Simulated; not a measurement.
# S2Ag6I2, a composed functional: a self-consistent calculation at fixed positions

Program: an electronic-structure code (development build), plane waves with its own PAW datasets. The cell is a crystal's, with a point defect. It was generated, and needn't be a real material.

## Input

Lengths are in Å, energies in eV and positions fractional. Keys for the starting density, mixing and convergence are left out.

```yaml
crystal:
  lattice:
    - [9.823617, -0.005249, 0.028281]
    - [-0.002625, 4.898412, -0.010136]
    - [0.014141, -0.010136, 4.890631]
  atoms:
    - { symbol: S, position: [0.259078, 0.369783, 0.995719] }
    - { symbol: Ag, position: [0.758221, 0.39835, 0.050324] }
    - { symbol: Ag, position: [0.013314, 0.526035, 0.400339] }
    - { symbol: Ag, position: [0.509693, 0.533914, 0.451323] }
    - { symbol: Ag, position: [0.165979, 0.993464, 0.465973] }
    - { symbol: Ag, position: [0.677048, 0.018432, 0.545522] }
    - { symbol: I, position: [0.004886, 0.002642, 0.000672] }
    - { symbol: I, position: [0.508734, 0.03346, 0.003848] }
    - { symbol: Ag, position: [0.260513, 0.539958, 0.515639] }
    - { symbol: S, position: [0.770764, 0.512064, 0.537681] }
kpoints:
  mp_grid: { grid: [2, 4, 4], shift: [0.0, 0.0, 0.5] }
magnetization:
  spin_polarized: false
scf:
  occupations: { method: fermi_dirac, width: 0.0681 }
  lower_state_search: "off"
hamiltonian:
  pseudopotentials: { kind: paw }
  xc: { exchange: r2scan, correlation: pbe }
total_charge: 1
basis:
  ecutwfc: 500
```

## Result

- Free energy: -62496.1076 eV per cell, -6249.6108 eV per atom (its zero depends on the PAW datasets)
- Energy extrapolated to zero smearing: -62496.0677 eV per cell
- Valence electrons: 159
- k-points at the start of the run: 16
- Spin: not polarised

Electrons near each atom are the smooth valence density's integral over a sphere (radii in Å: S 1.32, Ag 1.40, I 1.40). The spheres may overlap, only waves up to 11 Å⁻¹ are summed, and the values aren't ionic charges.

| Atom | Electrons |
|---|---|
| S 1 | 5.08 |
| Ag 2 | 17.95 |
| Ag 3 | 18.02 |
| Ag 4 | 17.94 |
| Ag 5 | 18.02 |
| Ag 6 | 17.95 |
| I 7 | 15.01 |
| I 8 | 15.00 |
| Ag 9 | 18.25 |
| S 10 | 5.41 |

Long-wave Fourier components of the smooth valence density, as its integral over the cell times exp(-iG·r), in electrons:

| h k l | d, Å | Re | Im |
|---|---|---|---|
| 1 0 0 | 9.823 | 1.25 | 0.61 |
| 2 0 0 | 4.912 | 0.71 | -28.3 |
| 0 1 0 | 4.898 | -8.45 | -6.62 |
| 0 0 1 | 4.891 | -32.6 | -15.7 |
| 1 0 1 | 4.388 | 0.46 | 14.2 |
| 1 -1 0 | 4.386 | -11.0 | 0.01 |
| 1 1 0 | 4.382 | 13.2 | 4.70 |
| 1 0 -1 | 4.368 | 3.94 | 30.0 |
| 2 0 1 | 3.476 | 12.1 | 11.8 |
| 2 -1 0 | 3.470 | 9.53 | -35.2 |
| 0 1 -1 | 3.468 | 23.5 | -34.1 |
| 2 1 0 | 3.467 | 10.1 | -14.8 |
| 2 0 -1 | 3.456 | 14.7 | 34.2 |
| 0 1 1 | 3.454 | 23.1 | -5.97 |

This state isn't known to be the ground state.
